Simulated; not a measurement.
# Cu2Cd2Se2, PBE0: a self-consistent calculation at fixed positions

Program: an electronic-structure code (development build), plane waves with its own PAW datasets. The cell is a known structure type with other elements put in, then strained and with its atoms displaced. It was generated, and needn't be a real material.

## Input

Lengths are in Å, energies in eV and positions fractional. Keys for the starting density, mixing and convergence are left out.

```yaml
crystal:
  lattice:
    - [4.100777, 0.034578, -0.136007]
    - [0.034283, 4.154454, -0.096863]
    - [-0.209064, -0.150173, 6.385983]
  atoms:
    - { symbol: Cu, position: [0.264592, 0.76207, 0.101608], spin: 1.0 }
    - { symbol: Cu, position: [0.737559, 0.284905, 0.867922], spin: 1.0 }
    - { symbol: Cd, position: [0.256946, 0.226885, 0.448952] }
    - { symbol: Cd, position: [0.774321, 0.75092, 0.526123] }
    - { symbol: Se, position: [0.273628, 0.228876, 0.852362] }
    - { symbol: Se, position: [0.747782, 0.659311, 0.124649] }
kpoints:
  mp_grid: { grid: [3, 3, 2], shift: [0, 0, 0] }
magnetization:
  spin_polarized: true
scf:
  occupations: { method: fermi_dirac, width: 0.1354 }
hamiltonian:
  pseudopotentials: { kind: paw }
  xc: pbe0
basis:
  ecutwfc: 420
```

## Result

The hybrid ran on the mesh above. Its free energy and density were then corrected to a 5×4×3 mesh, by adding the change that a PBE run showed between the two meshes.

- Free energy: -40700.7686 eV per cell, -6783.4614 eV per atom (its zero depends on the PAW datasets)
- Valence electrons: 110
- k-points at the start of the run: 10
- Spin: collinear
- Total spin moment of the cell: about 0.6 μB

Electrons near each atom are the smooth valence density's integral over a sphere (radii in Å: Cu 1.40, Cd 1.40, Se 1.40). The spheres may overlap, only waves up to 11 Å⁻¹ are summed, and the values aren't ionic charges. The spin moments are the program's own, from other spheres that don't overlap.

| Atom | Electrons | Spin moment, μB |
|---|---|---|
| Cu 1 | 19.23 | 0.04 |
| Cu 2 | 19.60 | 0.03 |
| Cd 3 | 18.75 | 0.05 |
| Cd 4 | 18.75 | 0.04 |
| Se 5 | 15.87 | 0.04 |
| Se 6 | 15.77 | 0.04 |

Long-wave Fourier components of the smooth valence density, as its integral over the cell times exp(-iG·r), in electrons:

| h k l | d, Å | Re | Im |
|---|---|---|---|
| 0 0 1 | 6.370 | 10.3 | 1.13 |
| 0 1 0 | 4.151 | -5.13 | -1.39 |
| 1 0 0 | 4.094 | -3.15 | -0.01 |
| 0 1 -1 | 3.553 | -37.2 | -0.44 |
| 1 0 -1 | 3.551 | 4.99 | -0.20 |
| 0 1 1 | 3.407 | 22.6 | 3.43 |
| 1 0 1 | 3.346 | -14.3 | -1.74 |
| 0 0 2 | 3.185 | 24.2 | 3.92 |
| 1 1 0 | 2.936 | -17.4 | -9.47 |
| 1 -1 0 | 2.894 | 17.0 | -17.0 |
| 1 1 -1 | 2.751 | 37.3 | -9.60 |
| 1 -1 -1 | 2.649 | -32.7 | -2.39 |
| 1 -1 1 | 2.621 | -30.1 | -5.53 |
| 1 0 -2 | 2.597 | -2.32 | 1.35 |

This state isn't known to be the ground state.
